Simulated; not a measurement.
# Tl2Se4W2, PBE with spin-orbit coupling: a self-consistent calculation at fixed positions

Program: an electronic-structure code (development build), plane waves with its own PAW datasets. The cell is a known structure type with other elements put in, at an estimated volume. It was generated, and needn't be a real material.

## Input

Lengths are in Å, energies in eV and positions fractional. Keys for the starting density, mixing and convergence are left out.

```yaml
crystal:
  lattice:
    - [0.0, 0.0, 6.409578]
    - [4.119864, -4.119864, 3.204789]
    - [4.119864, 4.119864, -3.204789]
  atoms:
    - { symbol: Tl, position: [0.25, 0.0, 0.0] }
    - { symbol: Tl, position: [0.75, 0.0, 0.0] }
    - { symbol: Se, position: [0.6667, 0.5, 0.8334] }
    - { symbol: Se, position: [0.1667, 0.1666, 0.5] }
    - { symbol: Se, position: [0.3333, 0.5, 0.1666] }
    - { symbol: Se, position: [0.8333, 0.8334, 0.5] }
    - { symbol: W, position: [0.75, 0.5, 0.5], spin: 1, spin_axis: [0.61957, 0.61957, -0.48195] }
    - { symbol: W, position: [0.25, 0.5, 0.5], spin: 1, spin_axis: [0.61957, 0.61957, -0.48195] }
kpoints:
  mp_grid: { grid: [4, 3, 3], shift: [0.5, 0.5, 0.5] }
magnetization:
  noncollinear: true
  spin_orbit: true
scf:
  occupations: { method: fermi_dirac }
hamiltonian:
  pseudopotentials: { kind: paw_fr }
  xc: pbe
basis:
  ecutwfc: 420
```

## Result

- Free energy: -65656.0494 eV per cell, -8207.0062 eV per atom (its zero depends on the PAW datasets)
- Energy extrapolated to zero smearing: -65655.9699 eV per cell
- Valence electrons: 118
- k-points at the start of the run: 18
- Spin: spinor wavefunctions, with every site's spin moment under 0.01 μB

Electrons near each atom are the smooth valence density's integral over a sphere (radii in Å: Tl 1.40, Se 1.40, W 1.40). The spheres may overlap, only waves up to 11 Å⁻¹ are summed, and the values aren't ionic charges.

| Atom | Electrons |
|---|---|
| Tl 1 | 11.16 |
| Tl 2 | 11.16 |
| Se 3 | 15.10 |
| Se 4 | 15.10 |
| Se 5 | 15.10 |
| Se 6 | 15.10 |
| W 7 | 12.31 |
| W 8 | 12.31 |

Long-wave Fourier components of the smooth valence density, as its integral over the cell times exp(-iG·r), in electrons:

| h k l | d, Å | Re | Im |
|---|---|---|---|
| 0 0 1 | 5.826 | -15.9 | 0.00 |
| 0 1 0 | 5.826 | -15.9 | 0.00 |
| 0 1 1 | 4.120 | 11.7 | 0.00 |
| 0 1 -1 | 4.120 | 11.7 | 0.00 |
| 2 1 -1 | 3.205 | 14.9 | 0.00 |
| 1 0 1 | 3.195 | -33.9 | 0.00 |
| 1 0 -2 | 3.195 | 33.9 | 0.00 |
| 1 1 1 | 3.195 | 33.9 | 0.00 |
| 1 1 -2 | 3.195 | -33.9 | 0.00 |
| 1 2 0 | 3.195 | -33.9 | 0.00 |
| 1 2 -1 | 3.195 | 33.9 | 0.00 |
| 1 -1 0 | 3.195 | 33.9 | 0.00 |
| 1 -1 -1 | 3.195 | -33.9 | 0.00 |
| 0 0 2 | 2.913 | 38.0 | 0.00 |

This state isn't known to be the ground state.
